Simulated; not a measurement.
# Fe2B2S8, r2SCAN: a self-consistent calculation at fixed positions

Program: an electronic-structure code (development build), plane waves with its own PAW datasets. The cell is a known structure type with other elements put in, at an estimated volume. It was generated, and needn't be a real material.

## Input

Lengths are in Å, energies in eV and positions fractional. Keys for the starting density, mixing and convergence are left out.

```yaml
crystal:
  lattice:
    - [-3.78157014, 3.78157014, 3.33240252]
    - [3.78157014, -3.78157014, 3.33240252]
    - [3.78157014, 3.78157014, -3.33240252]
  atoms:
    - { symbol: Fe, position: [0.875, 0.125, 0.75] }
    - { symbol: Fe, position: [0.125, 0.875, 0.25] }
    - { symbol: B, position: [0.625, 0.375, 0.25] }
    - { symbol: B, position: [0.375, 0.625, 0.75] }
    - { symbol: S, position: [0.2706, 0.1994, 0.0712] }
    - { symbol: S, position: [0.1994, 0.6282, 0.9288] }
    - { symbol: S, position: [0.6282, 0.1994, 0.4288] }
    - { symbol: S, position: [0.1994, 0.2706, 0.5712] }
    - { symbol: S, position: [0.7294, 0.8006, 0.9288] }
    - { symbol: S, position: [0.8006, 0.7294, 0.4288] }
    - { symbol: S, position: [0.3718, 0.8006, 0.5712] }
    - { symbol: S, position: [0.8006, 0.3718, 0.0712] }
kpoints:
  mp_grid: { grid: [4, 4, 4], shift: [0.5, 0.5, 0.5] }
magnetization:
  spin_polarized: false
scf:
  occupations: { method: gaussian, width: 0.0215 }
  lower_state_search: "off"
hamiltonian:
  pseudopotentials: { kind: paw }
  xc: r2scan
basis:
  ecutwfc: 500
```

## Result

- Free energy: -16526.3405 eV per cell, -1377.1950 eV per atom (its zero depends on the PAW datasets)
- Energy extrapolated to zero smearing: -16526.3381 eV per cell
- Valence electrons: 86
- k-points at the start of the run: 11
- Spin: not polarised

Electrons near each atom are the smooth valence density's integral over a sphere (radii in Å: Fe 1.40, B 1.15, S 1.32). The spheres may overlap, only waves up to 11 Å⁻¹ are summed, and the values aren't ionic charges.

| Atom | Electrons |
|---|---|
| Fe 1 | 15.49 |
| Fe 2 | 15.49 |
| B 3 | 3.92 |
| B 4 | 3.92 |
| S 5 | 5.46 |
| S 6 | 5.46 |
| S 7 | 5.46 |
| S 8 | 5.46 |
| S 9 | 5.46 |
| S 10 | 5.46 |
| S 11 | 5.46 |
| S 12 | 5.46 |

Long-wave Fourier components of the smooth valence density, as its integral over the cell times exp(-iG·r), in electrons:

| h k l | d, Å | Re | Im |
|---|---|---|---|
| 0 1 0 | 5.000 | 14.8 | 0.00 |
| 0 1 -1 | 5.000 | -14.8 | 0.00 |
| 1 0 0 | 5.000 | 14.8 | 0.00 |
| 1 0 -1 | 5.000 | 14.8 | 0.00 |
| 1 -1 1 | 3.782 | -33.9 | 0.00 |
| 1 -1 -1 | 3.782 | 33.9 | 0.00 |
| 0 1 1 | 3.016 | 7.86 | 0.00 |
| 0 1 -2 | 3.016 | -7.86 | 0.00 |
| 1 0 1 | 3.016 | -7.86 | 0.00 |
| 1 0 -2 | 3.016 | -7.86 | 0.00 |
| 1 -2 0 | 3.016 | -7.86 | 0.00 |
| 1 -2 1 | 3.016 | -7.86 | 0.00 |
| 2 -1 0 | 3.016 | -7.86 | 0.00 |
| 2 -1 -1 | 3.016 | 7.86 | 0.00 |

This state isn't known to be the ground state.
